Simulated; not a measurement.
# Tl4Pt8, r2SCAN with spin-orbit coupling: a self-consistent calculation at fixed positions

Program: an electronic-structure code (development build), plane waves with its own PAW datasets. The cell is a known structure type with other elements put in, at an estimated volume. It was generated, and needn't be a real material.

## Input

Lengths are in Å, energies in eV and positions fractional. Keys for the starting density, mixing and convergence are left out.

```yaml
crystal:
  lattice:
    - [0.0, 5.543911, 0.0]
    - [6.697971, -2.771955, 0.0]
    - [1.847234, 0.0, -5.740374]
  atoms:
    - { symbol: Tl, position: [0.5, 0.5, 0.0] }
    - { symbol: Tl, position: [0.0, 0.5, 0.5] }
    - { symbol: Tl, position: [0.268, 0.0, 0.75] }
    - { symbol: Tl, position: [0.732, 0.0, 0.25] }
    - { symbol: Pt, position: [0.2417, 0.3574, 0.348] }
    - { symbol: Pt, position: [0.8843, 0.6426, 0.152] }
    - { symbol: Pt, position: [0.7583, 0.6426, 0.652] }
    - { symbol: Pt, position: [0.1157, 0.3574, 0.848] }
    - { symbol: Pt, position: [0.5093, 0.1866, 0.027] }
    - { symbol: Pt, position: [0.3227, 0.8134, 0.473] }
    - { symbol: Pt, position: [0.4907, 0.8134, 0.973] }
    - { symbol: Pt, position: [0.6773, 0.1866, 0.527] }
kpoints:
  mp_grid: { grid: [4, 3, 3], shift: [0.0, 0.0, 0.5] }
magnetization:
  noncollinear: true
  spin_orbit: true
scf:
  occupations: { method: fermi_dirac }
hamiltonian:
  pseudopotentials: { kind: paw_fr }
  xc: r2scan
basis:
  ecutwfc: 500
```

## Result

- Free energy: -145773.7648 eV per cell, -12147.8137 eV per atom (its zero depends on the PAW datasets)
- Energy extrapolated to zero smearing: -145773.6909 eV per cell
- Valence electrons: 196
- k-points at the start of the run: 19
- Spin: spinor wavefunctions, with every site's spin moment under 0.01 μB

Electrons near each atom are the smooth valence density's integral over a sphere (radii in Å: Tl 1.40, Pt 1.40). The spheres may overlap, only waves up to 11 Å⁻¹ are summed, and the values aren't ionic charges.

| Atom | Electrons |
|---|---|
| Tl 1 | 13.19 |
| Tl 2 | 13.19 |
| Tl 3 | 11.99 |
| Tl 4 | 11.99 |
| Pt 5 | 17.35 |
| Pt 6 | 17.34 |
| Pt 7 | 17.35 |
| Pt 8 | 17.34 |
| Pt 9 | 17.52 |
| Pt 10 | 17.52 |
| Pt 11 | 17.52 |
| Pt 12 | 17.52 |

Long-wave Fourier components of the smooth valence density, as its integral over the cell times exp(-iG·r), in electrons:

| h k l | d, Å | Re | Im |
|---|---|---|---|
| 0 1 0 | 6.376 | -15.2 | 0.00 |
| 1 0 0 | 5.084 | -21.4 | 0.00 |
| 1 -1 0 | 5.084 | -21.4 | 0.00 |
| 1 0 1 | 4.060 | -15.3 | 0.00 |
| 1 -1 -1 | 4.060 | 15.3 | 0.00 |
| 1 -1 1 | 3.594 | 25.8 | 0.00 |
| 1 0 -1 | 3.594 | -25.7 | 0.00 |
| 1 1 0 | 3.373 | -37.2 | 0.00 |
| 1 -2 0 | 3.373 | -37.2 | 0.00 |
| 1 1 1 | 3.277 | 19.7 | 0.00 |
| 1 -2 -1 | 3.277 | -19.7 | 0.00 |
| 0 2 0 | 3.188 | -12.8 | 0.00 |
| 0 1 2 | 2.981 | 16.2 | 0.00 |
| 0 0 2 | 2.870 | 25.4 | 0.00 |

This state isn't known to be the ground state.
